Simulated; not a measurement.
# CoFe2Ir, PBEsol: a self-consistent calculation at fixed positions

Program: an electronic-structure code (development build), plane waves with its own PAW datasets. The cell is a known structure type with other elements put in, at an estimated volume, with no exact symmetry. It was generated, and needn't be a real material.

## Input

Lengths are in Å, energies in eV and positions fractional. Keys for the starting density, mixing and convergence are left out.

```yaml
crystal:
  lattice:
    - [-0.14473399, 2.99635359, 3.0113516]
    - [2.74252158, -0.0206634, 3.02363031]
    - [2.75081908, 3.09929294, 0.05576082]
  atoms:
    - { symbol: Co, position: [0.001856024, 0.007980112, 0.994595358], spin: 1.69, spin_axis: [-0.7603, -0.5713, 0.30912] }
    - { symbol: Fe, position: [0.215933411, 0.25356324, 0.267864483], spin: 2.26, spin_axis: [-0.15285, 0.70255, -0.69503] }
    - { symbol: Fe, position: [0.506837535, 0.515440148, 0.492093906], spin: 2.26, spin_axis: [0.91315, -0.13125, 0.38591] }
    - { symbol: Ir, position: [0.735168494, 0.777765691, 0.745353347] }
kpoints:
  mp_grid: { grid: [5, 5, 5], shift: [0.5, 0.0, 0.5] }
magnetization:
  noncollinear: true
  spin_orbit: false
scf:
  occupations: { method: cold, width: 0.1505 }
hamiltonian:
  pseudopotentials: { kind: paw }
  xc: pbesol
basis:
  ecutwfc: 420
```

## Result

The moments were held by a constraint that the input above leaves out: spin_locking {"lock_directions": true}.

- Free energy: -25788.6414 eV per cell, -6447.1604 eV per atom (its zero depends on the PAW datasets)
- Energy extrapolated to zero smearing: -25788.6405 eV per cell
- Valence electrons: 66
- k-points at the start of the run: 63
- Spin: spinor wavefunctions
- Total spin moment of the cell: about (0.9, 0.3, 0.0) μB

Electrons near each atom are the smooth valence density's integral over a sphere (radii in Å: Co 1.39, Fe 1.40, Ir 1.40). The spheres may overlap, only waves up to 11 Å⁻¹ are summed, and the values aren't ionic charges. The spin moments are the program's own, under a smooth weight round each atom that overlaps its neighbours', so an atom can show some of a neighbour's spin and they needn't add up to the total.

| Atom | Electrons | Spin moment (x, y, z), μB |
|---|---|---|
| Co 1 | 16.88 | -1.05, -0.78, 0.42 |
| Fe 2 | 15.72 | -0.35, 1.65, -1.63 |
| Fe 3 | 15.86 | 2.19, -0.31, 0.92 |
| Ir 4 | 16.10 | 0.07, -0.22, 0.23 |

Long-wave Fourier components of the smooth valence density, as its integral over the cell times exp(-iG·r), in electrons:

| h k l | d, Å | Re | Im |
|---|---|---|---|
| 0 0 1 | 3.429 | -0.54 | -1.14 |
| 1 0 0 | 3.419 | 2.73 | -0.46 |
| 0 1 0 | 3.414 | 2.87 | -0.73 |
| 1 1 1 | 3.369 | -0.34 | 1.82 |
| 1 0 1 | 3.059 | 2.72 | -2.07 |
| 1 1 0 | 2.991 | 2.77 | -3.76 |
| 0 1 1 | 2.819 | 3.05 | 2.12 |
| 0 1 -1 | 2.152 | 34.1 | -2.64 |
| 2 1 1 | 2.124 | 33.4 | 1.24 |
| 1 -1 0 | 2.081 | 32.7 | 4.47 |
| 1 0 -1 | 2.066 | 32.4 | 1.90 |
| 1 1 2 | 2.065 | 32.9 | -0.71 |
| 1 2 1 | 2.037 | 32.1 | -3.15 |
| 1 -1 1 | 1.834 | 0.75 | -3.21 |
